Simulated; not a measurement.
# P11Ag3, PBE: a self-consistent calculation at fixed positions

Program: an electronic-structure code (development build), plane waves with its own PAW datasets. The cell is strained, with displaced atoms. It was generated, and needn't be a real material.

## Input

Lengths are in Å, energies in eV and positions fractional. Keys for the starting density, mixing and convergence are left out.

```yaml
crystal:
  lattice:
    - [6.549748, 3.869121, 0.009618]
    - [6.552301, -3.873512, 0.061197]
    - [3.183131, 0.038464, -5.843716]
  atoms:
    - { symbol: P, position: [0.721047, 0.226988, 0.536498] }
    - { symbol: P, position: [0.228614, 0.726689, 0.53954] }
    - { symbol: P, position: [0.37677, 0.938976, 0.256934] }
    - { symbol: P, position: [0.924117, 0.376562, 0.294975] }
    - { symbol: Ag, position: [0.708188, 0.713891, 0.991026] }
    - { symbol: P, position: [0.171758, 0.210677, 0.050635] }
    - { symbol: P, position: [0.649331, 0.231569, 0.227078] }
    - { symbol: P, position: [0.240822, 0.61852, 0.264324] }
    - { symbol: Ag, position: [0.402384, 0.413492, 0.820897] }
    - { symbol: Ag, position: [0.011603, 0.021389, 0.010537] }
    - { symbol: P, position: [0.425983, 0.107927, 0.426867] }
    - { symbol: P, position: [0.06585, 0.402115, 0.517714] }
    - { symbol: P, position: [0.512697, 0.521094, 0.000798] }
    - { symbol: P, position: [0.917878, 0.946642, 0.697442] }
kpoints:
  mp_grid: { grid: [3, 3, 3], shift: [0.5, 0.5, 0.5] }
magnetization:
  spin_polarized: false
scf:
  occupations: { method: fermi_dirac, width: 0.0475 }
  lower_state_search: "off"
hamiltonian:
  pseudopotentials: { kind: paw }
  xc: pbe
total_charge: -1
basis:
  ecutwfc: 420
```

## Result

- Free energy: -31074.0651 eV per cell, -2219.5761 eV per atom (its zero depends on the PAW datasets)
- Energy extrapolated to zero smearing: -31074.0445 eV per cell
- Valence electrons: 113
- k-points at the start of the run: 14
- Spin: not polarised

Electrons near each atom are the smooth valence density's integral over a sphere (radii in Å: P 1.39, Ag 1.40). The spheres may overlap, only waves up to 11 Å⁻¹ are summed, and the values aren't ionic charges.

| Atom | Electrons |
|---|---|
| P 1 | 5.04 |
| P 2 | 4.82 |
| P 3 | 4.81 |
| P 4 | 4.99 |
| Ag 5 | 18.05 |
| P 6 | 4.86 |
| P 7 | 5.07 |
| P 8 | 4.86 |
| Ag 9 | 18.32 |
| Ag 10 | 18.07 |
| P 11 | 4.76 |
| P 12 | 4.42 |
| P 13 | 5.09 |
| P 14 | 4.78 |

Long-wave Fourier components of the smooth valence density, as its integral over the cell times exp(-iG·r), in electrons:

| h k l | d, Å | Re | Im |
|---|---|---|---|
| 0 1 0 | 6.450 | -2.45 | -3.74 |
| 1 0 0 | 6.409 | -1.52 | -0.85 |
| 0 0 1 | 5.860 | 31.7 | 3.07 |
| 1 1 0 | 5.770 | 13.9 | 4.28 |
| 1 1 1 | 5.667 | -13.2 | -1.92 |
| 1 0 1 | 5.072 | 4.97 | 2.53 |
| 0 1 1 | 5.016 | 5.46 | -0.39 |
| 0 1 -1 | 3.876 | 1.83 | 20.0 |
| 1 -1 0 | 3.871 | 34.9 | 3.84 |
| 1 0 -1 | 3.833 | -0.68 | 17.2 |
| 2 1 1 | 3.747 | 30.0 | -17.2 |
| 1 2 1 | 3.740 | 29.3 | -19.3 |
| 1 2 0 | 3.454 | 19.2 | -23.2 |
| 2 1 0 | 3.435 | 20.6 | -23.9 |

This state isn't known to be the ground state.
